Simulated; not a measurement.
# ErV2O8K3, a composed functional: a self-consistent calculation at fixed positions

Program: an electronic-structure code (development build), plane waves with its own PAW datasets. The cell is strained, with displaced atoms. It was generated, and needn't be a real material.

## Input

Lengths are in Å, energies in eV and positions fractional. Keys for the starting density, mixing and convergence are left out.

```yaml
crystal:
  lattice:
    - [5.92072907, -0.00274763, 0.00377118]
    - [-2.96274405, 5.12805467, -0.00102304]
    - [0.00487673, 0.00128797, 7.65456455]
  atoms:
    - { symbol: Er, position: [0.00035313, 0.00248747, 0.50811266] }
    - { symbol: V, position: [0.6578445, 0.32488188, 0.75141123] }
    - { symbol: V, position: [0.35189663, 0.67222184, 0.24759578] }
    - { symbol: O, position: [0.66089475, 0.33983829, 0.97095463] }
    - { symbol: O, position: [0.32708297, 0.66384587, 0.05064104] }
    - { symbol: O, position: [0.36146301, 0.1714481, 0.67181075] }
    - { symbol: O, position: [0.82570827, 0.16895353, 0.67975416] }
    - { symbol: O, position: [0.82707988, 0.65300165, 0.67371581] }
    - { symbol: O, position: [0.17223344, 0.35365776, 0.32189127] }
    - { symbol: O, position: [0.17235089, 0.81525783, 0.33555899] }
    - { symbol: O, position: [0.64453961, 0.81740986, 0.30970972] }
    - { symbol: K, position: [0.67394358, 0.352848, 0.29671534] }
    - { symbol: K, position: [0.32751064, 0.67139296, 0.70298593] }
    - { symbol: K, position: [0.99221796, 0.99595968, 0.00182662] }
kpoints:
  mp_grid: { grid: [4, 4, 3], shift: [0.5, 0.5, 0.5] }
magnetization:
  spin_polarized: false
scf:
  occupations: { method: cold, width: 0.1193 }
  lower_state_search: standard
hamiltonian:
  pseudopotentials: { kind: paw }
  xc: { exchange: r2scan, correlation: pbe }
basis:
  ecutwfc: 500
```

## Result

- Free energy: -27120.3348 eV per cell, -1937.1668 eV per atom (its zero depends on the PAW datasets)
- Energy extrapolated to zero smearing: -27120.3157 eV per cell
- Valence electrons: 123
- k-points at the start of the run: 24
- Spin: not polarised

Electrons near each atom are the smooth valence density's integral over a sphere (radii in Å: Er 1.40, V 1.40, O 0.95, K 1.40). The spheres may overlap, only waves up to 11 Å⁻¹ are summed, and the values aren't ionic charges.

| Atom | Electrons |
|---|---|
| Er 1 | 20.00 |
| V 2 | 14.86 |
| V 3 | 16.02 |
| O 4 | 5.72 |
| O 5 | 5.95 |
| O 6 | 5.85 |
| O 7 | 5.78 |
| O 8 | 5.75 |
| O 9 | 5.77 |
| O 10 | 5.74 |
| O 11 | 5.93 |
| K 12 | 7.86 |
| K 13 | 7.84 |
| K 14 | 7.80 |

Long-wave Fourier components of the smooth valence density, as its integral over the cell times exp(-iG·r), in electrons:

| h k l | d, Å | Re | Im |
|---|---|---|---|
| 0 0 1 | 7.655 | -20.8 | -0.05 |
| 1 -1 0 | 5.129 | 6.23 | 0.15 |
| 0 1 0 | 5.127 | 5.40 | 1.03 |
| 1 0 0 | 5.125 | 4.57 | 0.63 |
| 1 -1 1 | 4.263 | 3.95 | 0.21 |
| 1 0 1 | 4.261 | -33.1 | 2.51 |
| 0 1 1 | 4.260 | 3.16 | 2.97 |
| 1 -1 -1 | 4.259 | -33.7 | 1.05 |
| 0 1 -1 | 4.259 | -34.5 | -3.08 |
| 1 0 -1 | 4.256 | 0.85 | -0.56 |
| 0 0 2 | 3.827 | -16.0 | -3.48 |
| 1 -1 2 | 3.069 | 28.1 | -3.21 |
| 1 0 2 | 3.068 | 26.5 | -1.29 |
| 0 1 2 | 3.067 | 27.8 | -3.12 |

This state isn't known to be the ground state.
